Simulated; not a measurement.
# Ge4N4O2, PBE: a self-consistent calculation at fixed positions

Program: an electronic-structure code (development build), plane waves with its own PAW datasets. The cell is a slab in vacuum. It was generated, and needn't be a real material.

## Input

Lengths are in Å, energies in eV and positions fractional. Keys for the starting density, mixing and convergence are left out.

```yaml
crystal:
  lattice:
    - [7.349234, 0.0, 0.0]
    - [1.755913, 5.096812, 0.0]
    - [0.0, 0.0, 14.413922]
  atoms:
    - { symbol: Ge, position: [0.728045, 0.353039, 0.029834] }
    - { symbol: Ge, position: [0.457078, 0.806542, 0.138333] }
    - { symbol: Ge, position: [0.040731, 0.161963, 0.181965] }
    - { symbol: Ge, position: [0.615252, 0.23922, 0.221524] }
    - { symbol: "N", position: [0.571072, 0.465412, 0.116124] }
    - { symbol: "N", position: [0.250672, 0.854145, 0.205841] }
    - { symbol: "N", position: [0.375924, 0.96953, 0.026236] }
    - { symbol: "N", position: [0.967511, 0.136407, 0.063496] }
    - { symbol: O, position: [0.127794, 0.422872, 0.17878] }
    - { symbol: O, position: [0.629258, 0.914517, 0.17968] }
kpoints:
  mp_grid: { grid: [3, 4, 1], shift: [0.5, 0.5, 0.0] }
magnetization:
  spin_polarized: false
scf:
  occupations: { method: fermi_dirac }
  lower_state_search: "off"
hamiltonian:
  pseudopotentials: { kind: paw }
  xc: pbe
basis:
  ecutwfc: 420
```

## Result

- Free energy: -19836.2364 eV per cell, -1983.6236 eV per atom (its zero depends on the PAW datasets)
- Energy extrapolated to zero smearing: -19836.0229 eV per cell
- Valence electrons: 88
- k-points at the start of the run: 6
- Spin: not polarised

Electrons near each atom are the smooth valence density's integral over a sphere (radii in Å: Ge 1.40, N 1.02, O 0.95). The spheres may overlap, only waves up to 11 Å⁻¹ are summed, and the values aren't ionic charges.

| Atom | Electrons |
|---|---|
| Ge 1 | 13.74 |
| Ge 2 | 15.14 |
| Ge 3 | 14.04 |
| Ge 4 | 13.20 |
| N 5 | 5.27 |
| N 6 | 4.81 |
| N 7 | 4.41 |
| N 8 | 4.77 |
| O 9 | 5.52 |
| O 10 | 5.83 |

Long-wave Fourier components of the smooth valence density, as the integral over the cell of the density times exp(-iG·r), in electrons:

| h k l | d, Å | Re | Im |
|---|---|---|---|
| 0 0 1 | 14.414 | 49.9 | -60.3 |
| 0 0 2 | 7.207 | -13.5 | -52.3 |
| 1 0 0 | 6.948 | -14.0 | 9.10 |
| 1 0 1 | 6.259 | -6.40 | 17.0 |
| 1 0 -1 | 6.259 | -9.81 | -1.28 |
| 0 1 0 | 5.097 | 9.30 | -19.8 |
| 1 0 2 | 5.002 | 1.81 | 15.5 |
| 1 0 -2 | 5.002 | -0.10 | -0.41 |
| 1 1 0 | 4.950 | 18.1 | -25.9 |
| 0 1 1 | 4.805 | -9.27 | -19.5 |
| 0 1 -1 | 4.805 | 14.6 | -0.79 |
| 0 0 3 | 4.805 | -28.1 | -2.97 |
| 1 1 1 | 4.682 | -0.39 | -30.6 |
| 1 1 -1 | 4.682 | 25.0 | -13.0 |

This state isn't known to be the ground state.
